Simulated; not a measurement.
# Na2GaMgO6, PBE: a self-consistent calculation at fixed positions

Program: an electronic-structure code (development build), plane waves with its own PAW datasets. The cell is a known structure type with other elements put in, then strained and with its atoms displaced. It was generated, and needn't be a real material.

## Input

Lengths are in Å, energies in eV and positions fractional. Keys for the starting density, mixing and convergence are left out.

```yaml
crystal:
  lattice:
    - [0.023143, 5.302622, 0.008582]
    - [5.299544, 0.023143, -0.021265]
    - [2.6764, 2.656806, -3.738704]
  atoms:
    - { symbol: Na, position: [0.749889, 0.250287, 0.494914] }
    - { symbol: Na, position: [0.270147, 0.748122, 0.491264] }
    - { symbol: Ga, position: [0.005634, 0.002331, 0.002057] }
    - { symbol: Mg, position: [0.492661, 0.50103, 0.993881] }
    - { symbol: O, position: [0.261927, 0.263736, 0.493206] }
    - { symbol: O, position: [0.745484, 0.780861, 0.483698] }
    - { symbol: O, position: [0.21807, 0.271493, 0.003193] }
    - { symbol: O, position: [0.27455, 0.773412, 0.013275] }
    - { symbol: O, position: [0.781346, 0.738464, 0.98009] }
    - { symbol: O, position: [0.746074, 0.241139, 0.995836] }
kpoints:
  mp_grid: { grid: [4, 4, 5], shift: [0.5, 0.0, 0.5] }
magnetization:
  spin_polarized: false
scf:
  occupations: { method: methfessel_paxton, width: 0.0622 }
  lower_state_search: "off"
hamiltonian:
  pseudopotentials: { kind: paw }
  xc: pbe
total_charge: 1
basis:
  ecutwfc: 420
```

## Result

- Free energy: -12082.2357 eV per cell, -1208.2236 eV per atom (its zero depends on the PAW datasets)
- Energy extrapolated to zero smearing: -12082.2341 eV per cell
- Valence electrons: 76
- k-points at the start of the run: 40
- Spin: not polarised

Electrons near each atom are the smooth valence density's integral over a sphere (radii in Å: Na 1.40, Ga 1.40, Mg 1.40, O 0.95). The spheres may overlap, only waves up to 11 Å⁻¹ are summed, and the values aren't ionic charges.

| Atom | Electrons |
|---|---|
| Na 1 | 8.29 |
| Na 2 | 8.30 |
| Ga 3 | 14.03 |
| Mg 4 | 11.08 |
| O 5 | 5.45 |
| O 6 | 5.50 |
| O 7 | 5.50 |
| O 8 | 5.48 |
| O 9 | 5.42 |
| O 10 | 5.45 |

Long-wave Fourier components of the smooth valence density, as its integral over the cell times exp(-iG·r), in electrons:

| h k l | d, Å | Re | Im |
|---|---|---|---|
| 0 1 1 | 4.338 | 2.10 | -0.69 |
| 1 0 0 | 4.330 | 1.92 | -0.64 |
| 1 0 1 | 4.316 | 3.75 | -1.00 |
| 0 1 0 | 4.305 | 2.71 | -0.19 |
| 1 1 1 | 3.765 | 12.7 | -2.28 |
| 0 0 1 | 3.732 | 13.1 | -0.94 |
| 1 -1 0 | 3.732 | 12.6 | 2.85 |
| 1 1 2 | 2.655 | 19.3 | -1.23 |
| 2 0 1 | 2.651 | 20.3 | 0.16 |
| 0 2 1 | 2.650 | 20.2 | -0.14 |
| 1 -1 -1 | 2.650 | 19.2 | -1.93 |
| 1 1 0 | 2.646 | 19.7 | -0.21 |
| 1 -1 1 | 2.628 | 19.6 | -0.42 |
| 1 2 2 | 2.270 | 5.47 | -1.89 |

This state isn't known to be the ground state.
